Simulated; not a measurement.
# RhCd2, LDA with spin-orbit coupling: a self-consistent calculation at fixed positions

Program: an electronic-structure code (development build), plane waves with its own PAW datasets. The cell is a known structure type with other elements put in, then strained and with its atoms displaced. It was generated, and needn't be a real material.

## Input

Lengths are in Å, energies in eV and positions fractional. Keys for the starting density, mixing and convergence are left out.

```yaml
crystal:
  lattice:
    - [4.683567, 0.001286, -0.041624]
    - [0.001286, 4.389214, -0.115176]
    - [-0.02742, -0.075873, 2.988008]
  atoms:
    - { symbol: Rh, position: [0.975234, 0.012867, 0.057321], spin: 1, spin_axis: [-0.00917, -0.02538, 0.99964] }
    - { symbol: Cd, position: [0.960077, 0.505446, 0.407239] }
    - { symbol: Cd, position: [0.474958, 0.023437, 0.546671] }
kpoints:
  mp_grid: { grid: [4, 4, 6], shift: [0.5, 0.0, 0.5] }
magnetization:
  noncollinear: true
  spin_orbit: true
scf:
  occupations: { method: fermi_dirac, width: 0.0154 }
hamiltonian:
  pseudopotentials: { kind: paw_fr }
  xc: lda
basis:
  ecutwfc: 420
```

## Result

- Free energy: -22521.0633 eV per cell, -7507.0211 eV per atom (its zero depends on the PAW datasets)
- Energy extrapolated to zero smearing: -22521.0624 eV per cell
- Valence electrons: 57
- k-points at the start of the run: 96
- Spin: spinor wavefunctions, with every site's spin moment under 0.01 μB

Electrons near each atom are the smooth valence density's integral over a sphere (radii in Å: Rh 1.40, Cd 1.40). The spheres may overlap, only waves up to 11 Å⁻¹ are summed, and the values aren't ionic charges.

| Atom | Electrons |
|---|---|
| Rh 1 | 16.40 |
| Cd 2 | 19.05 |
| Cd 3 | 18.82 |

Long-wave Fourier components of the smooth valence density, as its integral over the cell times exp(-iG·r), in electrons:

| h k l | d, Å | Re | Im |
|---|---|---|---|
| 1 0 0 | 4.683 | 13.5 | 3.70 |
| 0 1 0 | 4.385 | 13.4 | -2.94 |
| 1 -1 0 | 3.201 | -15.9 | -5.49 |
| 1 1 0 | 3.201 | -16.4 | -2.32 |
| 0 0 1 | 2.985 | -14.0 | -7.29 |
| 1 0 -1 | 2.538 | 7.32 | 13.5 |
| 0 1 -1 | 2.529 | 6.61 | -6.01 |
| 1 0 1 | 2.497 | 12.4 | -12.0 |
| 0 1 1 | 2.410 | 7.12 | 7.00 |
| 2 0 0 | 2.341 | 27.9 | 11.2 |
| 1 1 -1 | 2.239 | 26.9 | 2.68 |
| 1 -1 1 | 2.211 | 24.7 | 7.06 |
| 0 2 0 | 2.192 | 27.5 | -4.91 |
| 1 -1 -1 | 2.156 | 24.1 | 6.91 |

This state isn't known to be the ground state.
